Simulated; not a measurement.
# Lu4In4Rh4, PBE: a self-consistent calculation at fixed positions

Program: an electronic-structure code (development build), plane waves with its own PAW datasets. The cell is a slab in vacuum. It was generated, and needn't be a real material.

## Input

Lengths are in Å, energies in eV and positions fractional. Keys for the starting density, mixing and convergence are left out.

```yaml
crystal:
  lattice:
    - [6.908935, 0.0, 0.0]
    - [0.002312, -8.498752, 0.0]
    - [0.0, 0.0, 11.870818]
  atoms:
    - { symbol: Lu, position: [0.035154, 0.812027, 0.073588] }
    - { symbol: Lu, position: [0.500359, 0.324758, 0.261608] }
    - { symbol: Lu, position: [0.538779, 0.677957, 0.087823] }
    - { symbol: Lu, position: [0.971764, 0.176086, 0.256676] }
    - { symbol: In, position: [0.139405, 0.441797, 0.081993] }
    - { symbol: In, position: [0.382736, 0.966038, 0.265442] }
    - { symbol: In, position: [0.646812, 0.070844, 0.092043] }
    - { symbol: In, position: [0.857442, 0.568065, 0.263497] }
    - { symbol: Rh, position: [0.771843, 0.381578, 0.092708] }
    - { symbol: Rh, position: [0.769623, 0.866587, 0.258735] }
    - { symbol: Rh, position: [0.244389, 0.13729, 0.082036] }
    - { symbol: Rh, position: [0.277951, 0.642925, 0.267953] }
kpoints:
  mp_grid: { grid: [3, 2, 1], shift: [0.5, 0.0, 0.0] }
magnetization:
  spin_polarized: false
scf:
  occupations: { method: fermi_dirac }
  lower_state_search: "off"
hamiltonian:
  pseudopotentials: { kind: paw }
  xc: pbe
basis:
  ecutwfc: 420
```

## Result

- Free energy: -106930.7327 eV per cell, -8910.8944 eV per atom (its zero depends on the PAW datasets)
- Energy extrapolated to zero smearing: -106930.5679 eV per cell
- Valence electrons: 220
- k-points at the start of the run: 4
- Spin: not polarised

Electrons near each atom are the smooth valence density's integral over a sphere (radii in Å: Lu 1.40, In 1.40, Rh 1.40). The spheres may overlap, only waves up to 11 Å⁻¹ are summed, and the values aren't ionic charges.

| Atom | Electrons |
|---|---|
| Lu 1 | 22.71 |
| Lu 2 | 22.78 |
| Lu 3 | 22.78 |
| Lu 4 | 22.80 |
| In 5 | 11.55 |
| In 6 | 11.50 |
| In 7 | 11.54 |
| In 8 | 11.56 |
| Rh 9 | 16.24 |
| Rh 10 | 16.16 |
| Rh 11 | 16.11 |
| Rh 12 | 16.02 |

Long-wave Fourier components of the smooth valence density, as its integral over the cell times exp(-iG·r), in electrons:

| h k l | d, Å | Re | Im |
|---|---|---|---|
| 0 0 1 | 11.871 | 83.9 | -160 |
| 0 1 0 | 8.499 | -1.67 | 0.38 |
| 0 1 1 | 6.910 | -7.37 | 9.71 |
| 0 1 -1 | 6.910 | 4.29 | 8.00 |
| 1 0 0 | 6.909 | 0.69 | 6.17 |
| 1 0 1 | 5.971 | 12.3 | 2.97 |
| 1 0 -1 | 5.971 | -2.54 | -2.51 |
| 0 0 2 | 5.935 | -48.6 | -70.2 |
| 1 1 0 | 5.362 | 13.2 | -3.24 |
| 1 -1 0 | 5.360 | 10.9 | -3.05 |
| 1 1 1 | 4.886 | 1.95 | -19.7 |
| 1 1 -1 | 4.886 | 1.95 | 3.55 |
| 1 -1 1 | 4.885 | 7.45 | -15.2 |
| 1 -1 -1 | 4.885 | 2.96 | 0.61 |

This state isn't known to be the ground state.
